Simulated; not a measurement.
# BaTlP2F8, PBEsol: a self-consistent calculation at fixed positions

Program: an electronic-structure code (development build), plane waves with its own PAW datasets. The cell is a known structure type with other elements put in, at an estimated volume. It was generated, and needn't be a real material.

## Input

Lengths are in Å, energies in eV and positions fractional. Keys for the starting density, mixing and convergence are left out.

```yaml
crystal:
  lattice:
    - [4.38755, 2.819072, 0.0]
    - [4.38755, -2.819072, 0.0]
    - [0.695767, 0.0, -8.323938]
  atoms:
    - { symbol: Ba, position: [0.0, 0.0, 0.0] }
    - { symbol: Tl, position: [0.0, 0.0, 0.5] }
    - { symbol: P, position: [0.6294, 0.6294, 0.7101] }
    - { symbol: P, position: [0.3706, 0.3706, 0.2899] }
    - { symbol: F, position: [0.2852, 0.7632, 0.6877] }
    - { symbol: F, position: [0.2368, 0.7148, 0.3123] }
    - { symbol: F, position: [0.7148, 0.2368, 0.3123] }
    - { symbol: F, position: [0.7632, 0.2852, 0.6877] }
    - { symbol: F, position: [0.7652, 0.7652, 0.5608] }
    - { symbol: F, position: [0.2348, 0.2348, 0.4392] }
    - { symbol: F, position: [0.6862, 0.6862, 0.8878] }
    - { symbol: F, position: [0.3138, 0.3138, 0.1122] }
kpoints:
  mp_grid: { grid: [4, 4, 2], shift: [0.0, 0.0, 0.0] }
magnetization:
  spin_polarized: false
scf:
  occupations: { method: fermi_dirac }
  lower_state_search: "off"
hamiltonian:
  pseudopotentials: { kind: paw }
  xc: pbesol
basis:
  ecutwfc: 420
```

## Result

- Free energy: -25032.1272 eV per cell, -2086.0106 eV per atom (its zero depends on the PAW datasets)
- Energy extrapolated to zero smearing: -25032.0505 eV per cell
- Valence electrons: 89
- k-points at the start of the run: 14
- Spin: not polarised

Electrons near each atom are the smooth valence density's integral over a sphere (radii in Å: Ba 1.40, Tl 1.40, P 1.39, F 0.96). The spheres may overlap, only waves up to 11 Å⁻¹ are summed, and the values aren't ionic charges.

| Atom | Electrons |
|---|---|
| Ba 1 | 7.34 |
| Tl 2 | 11.82 |
| P 3 | 8.13 |
| P 4 | 8.13 |
| F 5 | 6.83 |
| F 6 | 6.83 |
| F 7 | 6.83 |
| F 8 | 6.83 |
| F 9 | 6.84 |
| F 10 | 6.84 |
| F 11 | 6.80 |
| F 12 | 6.80 |

Long-wave Fourier components of the smooth valence density, as its integral over the cell times exp(-iG·r), in electrons:

| h k l | d, Å | Re | Im |
|---|---|---|---|
| 0 0 1 | 8.324 | -18.1 | 0.00 |
| 0 1 0 | 4.739 | 6.25 | 0.00 |
| 1 0 0 | 4.739 | 6.25 | 0.00 |
| 1 1 0 | 4.372 | 17.4 | 0.00 |
| 0 1 1 | 4.200 | -22.8 | 0.00 |
| 1 0 1 | 4.200 | -22.8 | 0.00 |
| 0 0 2 | 4.162 | 3.30 | 0.00 |
| 0 1 -1 | 4.040 | 8.50 | 0.00 |
| 1 0 -1 | 4.040 | 8.50 | 0.00 |
| 1 1 1 | 4.011 | 8.43 | 0.00 |
| 1 1 -1 | 3.744 | -23.5 | 0.00 |
| 0 1 2 | 3.200 | 13.6 | 0.00 |
| 1 0 2 | 3.200 | 13.6 | 0.00 |
| 1 1 2 | 3.148 | -9.85 | 0.00 |

This state isn't known to be the ground state.
